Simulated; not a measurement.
# TiNi, a composed functional: a self-consistent calculation at fixed positions

Program: an electronic-structure code (development build), plane waves with its own PAW datasets. The cell is a known structure type with other elements put in, then strained and with its atoms displaced. It was generated, and needn't be a real material.

## Input

Lengths are in Å, energies in eV and positions fractional. Keys for the starting density, mixing and convergence are left out.

```yaml
crystal:
  lattice:
    - [2.976212, 0.009386, 5.2e-05]
    - [0.009386, 2.958677, -0.001459]
    - [5.2e-05, -0.001459, 2.963226]
  atoms:
    - { symbol: Ti, position: [0.507938, 0.500534, 0.514093] }
    - { symbol: Ni, position: [0.981921, 0.988221, 0.986214] }
kpoints:
  mp_grid: { grid: [6, 6, 6], shift: [0.5, 0.5, 0.0] }
magnetization:
  spin_polarized: false
scf:
  occupations: { method: fermi_dirac, width: 0.0212 }
  lower_state_search: "off"
hamiltonian:
  pseudopotentials: { kind: paw }
  xc:
    exchange: { pbe: { weight: 1.0, kappa: 1.058, mu: 0.2375 } }
    correlation: pbe
basis:
  ecutwfc: 420
```

## Result

- Free energy: -8357.4246 eV per cell, -4178.7123 eV per atom (its zero depends on the PAW datasets)
- Energy extrapolated to zero smearing: -8357.4216 eV per cell
- Valence electrons: 30
- k-points at the start of the run: 108
- Spin: not polarised

Electrons near each atom are the smooth valence density's integral over a sphere (radii in Å: Ti 1.40, Ni 1.38). The spheres may overlap, only waves up to 11 Å⁻¹ are summed, and the values aren't ionic charges.

| Atom | Electrons |
|---|---|
| Ti 1 | 11.24 |
| Ni 2 | 17.97 |

Long-wave Fourier components of the smooth valence density, as its integral over the cell times exp(-iG·r), in electrons:

| h k l | d, Å | Re | Im |
|---|---|---|---|
| 1 0 0 | 2.976 | 6.26 | 1.92 |
| 0 0 1 | 2.963 | 6.31 | 1.83 |
| 0 1 0 | 2.959 | 6.30 | 1.03 |
| 1 1 0 | 2.105 | 15.8 | 1.76 |
| 1 0 1 | 2.100 | 15.7 | 1.46 |
| 1 0 -1 | 2.100 | 15.9 | 0.49 |
| 0 1 -1 | 2.095 | 15.9 | 0.29 |
| 0 1 1 | 2.093 | 15.7 | 1.27 |
| 1 -1 0 | 2.092 | 15.9 | 0.19 |
| 1 1 -1 | 1.717 | 5.09 | 0.77 |
| 1 1 1 | 1.716 | 4.83 | 2.98 |
| 1 -1 1 | 1.709 | 5.08 | 1.65 |
| 1 -1 -1 | 1.708 | 5.11 | -0.58 |
| 2 0 0 | 1.488 | 10.4 | 1.45 |

This state isn't known to be the ground state.
